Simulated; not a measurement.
# Fe2O6Ba2, PBE +U: a self-consistent calculation at fixed positions

Program: an electronic-structure code (development build), plane waves with its own PAW datasets. The cell matches entry 4124844 of the Crystallography Open Database, at 1.039 times its volume per atom.

## Input

Lengths are in Å, energies in eV and positions fractional. Keys for the starting density, mixing and convergence are left out.

```yaml
crystal:
  lattice:
    - [4.07131284, 0.0, 0.0]
    - [0.0, 4.07131284, 0.0]
    - [0.0, 0.0, 8.14262568]
  atoms:
    - { symbol: Fe, position: [0.5, 0.5, 0.25] }
    - { symbol: Fe, position: [0.5, 0.5, 0.75] }
    - { symbol: O, position: [0.5, 0.5, 0.0] }
    - { symbol: O, position: [0.5, 0.5, 0.5] }
    - { symbol: O, position: [0.0, 0.5, 0.25] }
    - { symbol: O, position: [0.0, 0.5, 0.75] }
    - { symbol: O, position: [0.5, 0.0, 0.25] }
    - { symbol: O, position: [0.5, 0.0, 0.75] }
    - { symbol: Ba, position: [0.0, 0.0, 0.0] }
    - { symbol: Ba, position: [0.0, 0.0, 0.5] }
kpoints:
  mp_grid: { grid: [5, 5, 3], shift: [0.5, 0.5, 0.0] }
magnetization:
  spin_polarized: true
scf:
  occupations: { method: fermi_dirac }
hamiltonian:
  pseudopotentials: { kind: paw }
  xc: pbe
  hubbard:
    projectors: all-electron-ortho-atomic
    sites: [{ species: Fe, l: d, u: 6.3, j: 0.43 }]
basis:
  ecutwfc: 420
```

## Result

- Free energy: -24262.4470 eV per cell, -2426.2447 eV per atom (its zero depends on the PAW datasets)
- Energy extrapolated to zero smearing: -24262.3753 eV per cell
- Valence electrons: 88
- k-points at the start of the run: 38 (the crystal's symmetry wasn't imposed)
- Spin: collinear
- Total spin moment of the cell: about 8.6 μB

Electrons near each atom are the smooth valence density's integral over a sphere (radii in Å: Fe 1.40, O 0.95, Ba 1.40). The spheres may overlap, only waves up to 11 Å⁻¹ are summed, and the values aren't ionic charges. The spin moments are the program's own, from other spheres that don't overlap.

| Atom | Electrons | Spin moment, μB |
|---|---|---|
| Fe 1 | 15.60 | 3.82 |
| Fe 2 | 15.60 | 3.82 |
| O 3 | 5.61 | 0.04 |
| O 4 | 5.61 | 0.04 |
| O 5 | 5.61 | 0.03 |
| O 6 | 5.61 | 0.03 |
| O 7 | 5.61 | 0.03 |
| O 8 | 5.61 | 0.03 |
| Ba 9 | 7.42 | 0.01 |
| Ba 10 | 7.42 | 0.01 |

Long-wave Fourier components of the smooth valence density, as its integral over the cell times exp(-iG·r), in electrons:

| h k l | d, Å | Re | Im |
|---|---|---|---|
| 0 0 2 | 4.071 | -25.0 | 0.00 |
| 0 1 0 | 4.071 | -25.1 | 0.00 |
| 1 0 0 | 4.071 | -25.1 | 0.00 |
| 0 1 2 | 2.879 | 19.2 | 0.00 |
| 0 1 -2 | 2.879 | 19.2 | 0.00 |
| 1 0 2 | 2.879 | 19.2 | 0.00 |
| 1 0 -2 | 2.879 | 19.2 | 0.00 |
| 1 1 0 | 2.879 | 19.2 | 0.00 |
| 1 -1 0 | 2.879 | 19.2 | 0.00 |
| 1 1 2 | 2.351 | 6.78 | 0.00 |
| 1 1 -2 | 2.351 | 6.78 | 0.00 |
| 1 -1 2 | 2.351 | 6.78 | 0.00 |
| 1 -1 -2 | 2.351 | 6.78 | 0.00 |
| 0 0 4 | 2.036 | 37.3 | 0.00 |

This state isn't known to be the ground state.
